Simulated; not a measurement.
# SnLi2Pd, LDA with spin-orbit coupling: a self-consistent calculation at fixed positions

Program: an electronic-structure code (development build), plane waves with its own PAW datasets. The cell is a known structure type with other elements put in, at an estimated volume. It was generated, and needn't be a real material.

## Input

Lengths are in Å, energies in eV and positions fractional. Keys for the starting density, mixing and convergence are left out.

```yaml
crystal:
  lattice:
    - [0.0, 3.169904, 3.169904]
    - [3.169904, 0.0, 3.169904]
    - [3.169904, 3.169904, 0.0]
  atoms:
    - { symbol: Sn, position: [0.0, 0.0, 0.0] }
    - { symbol: Li, position: [0.5, 0.5, 0.5] }
    - { symbol: Li, position: [0.25, 0.25, 0.25] }
    - { symbol: Pd, position: [0.75, 0.75, 0.75], spin: 1, spin_axis: [0.70711, 0.70711, 0.0] }
kpoints:
  mp_grid: { grid: [5, 5, 5], shift: [0.0, 0.0, 0.0] }
magnetization:
  noncollinear: true
  spin_orbit: true
scf:
  occupations: { method: fermi_dirac, width: 0.0236 }
hamiltonian:
  pseudopotentials: { kind: paw_fr }
  xc: lda
basis:
  ecutwfc: 420
```

## Result

- Free energy: -13133.9042 eV per cell, -3283.4760 eV per atom (its zero depends on the PAW datasets)
- Energy extrapolated to zero smearing: -13133.9020 eV per cell
- Valence electrons: 38
- k-points at the start of the run: 45
- Spin: spinor wavefunctions, with every site's spin moment under 0.01 μB

Electrons near each atom are the smooth valence density's integral over a sphere (radii in Å: Sn 1.40, Li 1.40, Pd 1.40). The spheres may overlap, only waves up to 11 Å⁻¹ are summed, and the values aren't ionic charges.

| Atom | Electrons |
|---|---|
| Sn 1 | 12.40 |
| Li 2 | 2.82 |
| Li 3 | 2.84 |
| Pd 4 | 17.34 |

Long-wave Fourier components of the smooth valence density, as the integral over the cell of the density times exp(-iG·r), in electrons:

| h k l | d, Å | Re | Im |
|---|---|---|---|
| 0 0 1 | 3.660 | 7.42 | 11.3 |
| 0 1 0 | 3.660 | 7.42 | 11.3 |
| 1 0 0 | 3.660 | 7.42 | 11.3 |
| 1 1 1 | 3.660 | 7.42 | -11.3 |
| 0 1 1 | 3.170 | -3.60 | 0.00 |
| 1 0 1 | 3.170 | -3.60 | 0.00 |
| 1 1 0 | 3.170 | -3.60 | 0.00 |
| 0 1 -1 | 2.241 | 17.7 | 0.00 |
| 1 0 -1 | 2.241 | 17.7 | 0.00 |
| 1 1 2 | 2.241 | 17.7 | 0.00 |
| 1 2 1 | 2.241 | 17.7 | 0.00 |
| 1 -1 0 | 2.241 | 17.7 | 0.00 |
| 2 1 1 | 2.241 | 17.7 | 0.00 |
| 0 1 2 | 1.911 | 3.42 | -5.39 |

This state isn't known to be the ground state.
